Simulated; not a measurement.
# Se4Nd2Rb2, r2SCAN: a self-consistent calculation at fixed positions

Program: an electronic-structure code (development build), plane waves with its own PAW datasets. The cell is disordered. It was generated, and needn't be a real material.

## Input

Lengths are in Å, energies in eV and positions fractional. Keys for the starting density, mixing and convergence are left out.

```yaml
crystal:
  lattice:
    - [5.666331, -4.076272, -1.045963]
    - [1.319526, 4.930018, 0.368436]
    - [0.161326, -0.236715, 8.32971]
  atoms:
    - { symbol: Se, position: [0.352731, 0.950249, 0.659578] }
    - { symbol: Se, position: [0.261289, 0.402572, 0.690745] }
    - { symbol: Se, position: [0.377541, 0.332718, 0.409812] }
    - { symbol: Se, position: [0.737161, 0.063364, 0.305393] }
    - { symbol: Nd, position: [0.901249, 0.643128, 0.500897] }
    - { symbol: Nd, position: [0.610798, 0.50737, 0.099575] }
    - { symbol: Rb, position: [0.821513, 0.122174, 0.835367] }
    - { symbol: Rb, position: [0.201765, 0.800697, 0.142766] }
kpoints:
  mp_grid: { grid: [3, 4, 2], shift: [0.0, 0.0, 0.5] }
magnetization:
  spin_polarized: false
scf:
  occupations: { method: fermi_dirac }
  lower_state_search: standard
hamiltonian:
  pseudopotentials: { kind: paw }
  xc: r2scan
basis:
  ecutwfc: 500
```

## Result

- Free energy: -43157.4966 eV per cell, -5394.6871 eV per atom (its zero depends on the PAW datasets)
- Energy extrapolated to zero smearing: -43157.0744 eV per cell
- Valence electrons: 110
- k-points at the start of the run: 12
- Spin: not polarised

Electrons near each atom are the smooth valence density's integral over a sphere (radii in Å: Se 1.40, Nd 1.40, Rb 1.40). The spheres may overlap, only waves up to 11 Å⁻¹ are summed, and the values aren't ionic charges.

| Atom | Electrons |
|---|---|
| Se 1 | 14.97 |
| Se 2 | 14.96 |
| Se 3 | 14.96 |
| Se 4 | 14.99 |
| Nd 5 | 11.46 |
| Nd 6 | 11.52 |
| Rb 7 | 7.50 |
| Rb 8 | 7.48 |

Long-wave Fourier components of the smooth valence density, as its integral over the cell times exp(-iG·r), in electrons:

| h k l | d, Å | Re | Im |
|---|---|---|---|
| 0 0 1 | 8.278 | -25.1 | -2.13 |
| 1 0 0 | 6.548 | -15.7 | -8.32 |
| 1 0 -1 | 5.421 | -22.8 | 8.82 |
| 1 0 1 | 4.891 | 25.7 | 16.8 |
| 0 1 0 | 4.773 | -1.95 | -10.9 |
| 1 -1 0 | 4.748 | 4.54 | -2.42 |
| 1 -1 -1 | 4.278 | 1.46 | 9.45 |
| 0 1 1 | 4.150 | 0.57 | 6.50 |
| 0 0 2 | 4.139 | -12.0 | -9.21 |
| 0 1 -1 | 4.120 | -0.45 | 6.30 |
| 1 -1 1 | 3.976 | -7.51 | -0.05 |
| 1 0 -2 | 3.678 | 25.1 | 0.46 |
| 1 0 2 | 3.343 | -16.1 | 9.30 |
| 1 1 0 | 3.332 | -1.64 | 19.7 |

This state isn't known to be the ground state.
